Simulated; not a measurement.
# CsZn4As3, a composed functional: a self-consistent calculation at fixed positions

Program: an electronic-structure code (development build), plane waves with its own PAW datasets. The cell matches entry 4326066 of the Crystallography Open Database, at 1.040 times its volume per atom.

## Input

Lengths are in Å, energies in eV and positions fractional. Keys for the starting density, mixing and convergence are left out.

```yaml
crystal:
  lattice:
    - [4.23390435, 0.0, 0.0]
    - [0.0, 4.23390435, 0.0]
    - [0.0, 0.0, 10.71013973]
  atoms:
    - { symbol: Cs, position: [0.0, 0.0, 0.5] }
    - { symbol: Zn, position: [0.0, 0.5, 0.15487] }
    - { symbol: Zn, position: [0.5, 0.0, 0.15487] }
    - { symbol: Zn, position: [0.0, 0.5, 0.84513] }
    - { symbol: Zn, position: [0.5, 0.0, 0.84513] }
    - { symbol: As, position: [0.5, 0.5, 0.28373] }
    - { symbol: As, position: [0.5, 0.5, 0.71627] }
    - { symbol: As, position: [0.0, 0.0, 0.0] }
kpoints:
  mp_grid: { grid: [4, 4, 2], shift: [0.5, 0.5, 0.0] }
magnetization:
  spin_polarized: false
scf:
  occupations: { method: gaussian, width: 0.1528 }
  lower_state_search: "off"
hamiltonian:
  pseudopotentials: { kind: paw }
  xc: { exchange: { rpw86: 0.36, rpbe: 0.64 }, correlation: lda }
basis:
  ecutwfc: 420
```

## Result

- Free energy: -33953.6553 eV per cell, -4244.2069 eV per atom (its zero depends on the PAW datasets)
- Energy extrapolated to zero smearing: -33953.6553 eV per cell
- Valence electrons: 102
- k-points at the start of the run: 6
- Spin: not polarised

Electrons near each atom are the smooth valence density's integral over a sphere (radii in Å: Cs 1.40, Zn 1.40, As 1.40). The spheres may overlap, only waves up to 11 Å⁻¹ are summed, and the values aren't ionic charges.

| Atom | Electrons |
|---|---|
| Cs 1 | 6.78 |
| Zn 2 | 11.22 |
| Zn 3 | 11.22 |
| Zn 4 | 11.22 |
| Zn 5 | 11.22 |
| As 6 | 14.21 |
| As 7 | 14.21 |
| As 8 | 14.25 |

Long-wave Fourier components of the smooth valence density, as its integral over the cell times exp(-iG·r), in electrons:

| h k l | d, Å | Re | Im |
|---|---|---|---|
| 0 0 1 | 10.710 | 26.3 | 0.00 |
| 0 0 2 | 5.355 | -20.2 | 0.00 |
| 0 1 0 | 4.234 | -7.32 | 0.00 |
| 1 0 0 | 4.234 | -7.32 | 0.00 |
| 0 1 1 | 3.937 | 12.2 | 0.00 |
| 0 1 -1 | 3.937 | 12.2 | 0.00 |
| 1 0 1 | 3.937 | 12.2 | 0.00 |
| 1 0 -1 | 3.937 | 12.2 | 0.00 |
| 0 0 3 | 3.570 | -15.3 | 0.00 |
| 0 1 2 | 3.321 | 34.1 | 0.00 |
| 0 1 -2 | 3.321 | 34.1 | 0.00 |
| 1 0 2 | 3.321 | 34.1 | 0.00 |
| 1 0 -2 | 3.321 | 34.1 | 0.00 |
| 1 1 0 | 2.994 | -0.36 | 0.00 |

This state isn't known to be the ground state.
